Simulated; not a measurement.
# N2Nb2Cr2, PBEsol +U with spin-orbit coupling: a self-consistent calculation at fixed positions

Program: an electronic-structure code (development build), plane waves with its own PAW datasets. The cell is strained, with displaced atoms. It was generated, and needn't be a real material.

## Input

Lengths are in Å, energies in eV and positions fractional. Keys for the starting density, mixing and convergence are left out.

```yaml
crystal:
  lattice:
    - [3.041121, 0.010666, -0.034322]
    - [0.010666, 3.135185, -0.00664]
    - [-0.083529, -0.01616, 7.632695]
  atoms:
    - { symbol: "N", position: [0.986048, 0.519549, 0.347948] }
    - { symbol: "N", position: [0.493127, 0.007139, 0.65144] }
    - { symbol: Nb, position: [0.985779, 0.506053, 0.660715], spin: 1, spin_axis: [-0.01094, -0.00212, 0.99994] }
    - { symbol: Nb, position: [0.513897, 0.012443, 0.32141], spin: -1, spin_axis: [-0.01094, -0.00212, 0.99994] }
    - { symbol: Cr, position: [0.986473, 0.493195, 0.088993], spin: 3, spin_axis: [-0.01094, -0.00212, 0.99994] }
    - { symbol: Cr, position: [0.499845, 0.998566, 0.915738], spin: -3, spin_axis: [-0.01094, -0.00212, 0.99994] }
kpoints:
  mp_grid: { grid: [6, 6, 3], shift: [0.5, 0.0, 0.5] }
magnetization:
  noncollinear: true
  spin_orbit: true
scf:
  occupations: { method: fermi_dirac }
hamiltonian:
  pseudopotentials: { kind: paw_fr }
  xc: pbesol
  hubbard:
    projectors: all-electron-ortho-atomic
    sites:
      - { species: Cr, l: d, u_eff: 4.94 }
      - { species: Nb, l: d, u_eff: 1.24 }
basis:
  ecutwfc: 420
```

## Result

- Free energy: -16442.5148 eV per cell, -2740.4191 eV per atom (its zero depends on the PAW datasets)
- Energy extrapolated to zero smearing: -16442.4556 eV per cell
- Valence electrons: 64
- k-points at the start of the run: 108
- Spin: spinor wavefunctions
- Total spin moment of the cell: about (0.0, 0.0, -0.2) μB

Electrons near each atom are the smooth valence density's integral over a sphere (radii in Å: N 1.02, Nb 1.40, Cr 1.40). The spheres may overlap, only waves up to 11 Å⁻¹ are summed, and the values aren't ionic charges. The spin moments are the program's own, under a smooth weight round each atom that overlaps its neighbours', so an atom can show some of a neighbour's spin and they needn't add up to the total.

| Atom | Electrons | Spin moment (x, y, z), μB |
|---|---|---|
| N 1 | 5.05 | 0.00, 0.00, 0.11 |
| N 2 | 5.02 | 0.00, 0.00, -0.10 |
| Nb 3 | 11.55 | 0.00, 0.00, 0.30 |
| Nb 4 | 11.61 | 0.00, 0.00, -0.37 |
| Cr 5 | 13.79 | 0.02, -0.01, 3.15 |
| Cr 6 | 13.66 | -0.02, 0.01, -3.25 |

Eigenvalues of the Hubbard occupation matrices (spin and orbital together):

- Nb 3 4d: 0.32 0.33 0.34 0.34 0.35 0.39 0.40 0.42 0.50 0.59
- Nb 4 4d: 0.30 0.33 0.33 0.35 0.35 0.39 0.41 0.42 0.53 0.64
- Cr 5 3d: 0.07 0.10 0.11 0.12 0.12 0.75 0.92 0.93 0.93 0.94
- Cr 6 3d: 0.06 0.09 0.10 0.10 0.11 0.76 0.93 0.94 0.94 0.94

Long-wave Fourier components of the smooth valence density, as the integral over the cell of the density times exp(-iG·r), in electrons:

| h k l | d, Å | Re | Im |
|---|---|---|---|
| 0 0 1 | 7.631 | 5.74 | -0.98 |
| 0 0 2 | 3.816 | -1.53 | -1.33 |
| 0 1 0 | 3.135 | 0.03 | -0.34 |
| 1 0 0 | 3.041 | -0.06 | 2.19 |
| 0 1 -1 | 2.904 | 1.25 | -3.83 |
| 0 1 1 | 2.896 | 0.31 | 3.18 |
| 1 0 -1 | 2.846 | -1.57 | 3.58 |
| 1 0 1 | 2.803 | 0.02 | -3.57 |
| 0 0 3 | 2.544 | 15.3 | 1.93 |
| 0 1 -2 | 2.427 | -0.21 | -17.7 |
| 0 1 2 | 2.417 | -0.86 | 17.5 |
| 1 0 -2 | 2.404 | 0.18 | 17.2 |
| 1 0 2 | 2.353 | 0.82 | -17.2 |
| 1 1 0 | 2.190 | -27.9 | -0.42 |

This state isn't known to be the ground state.
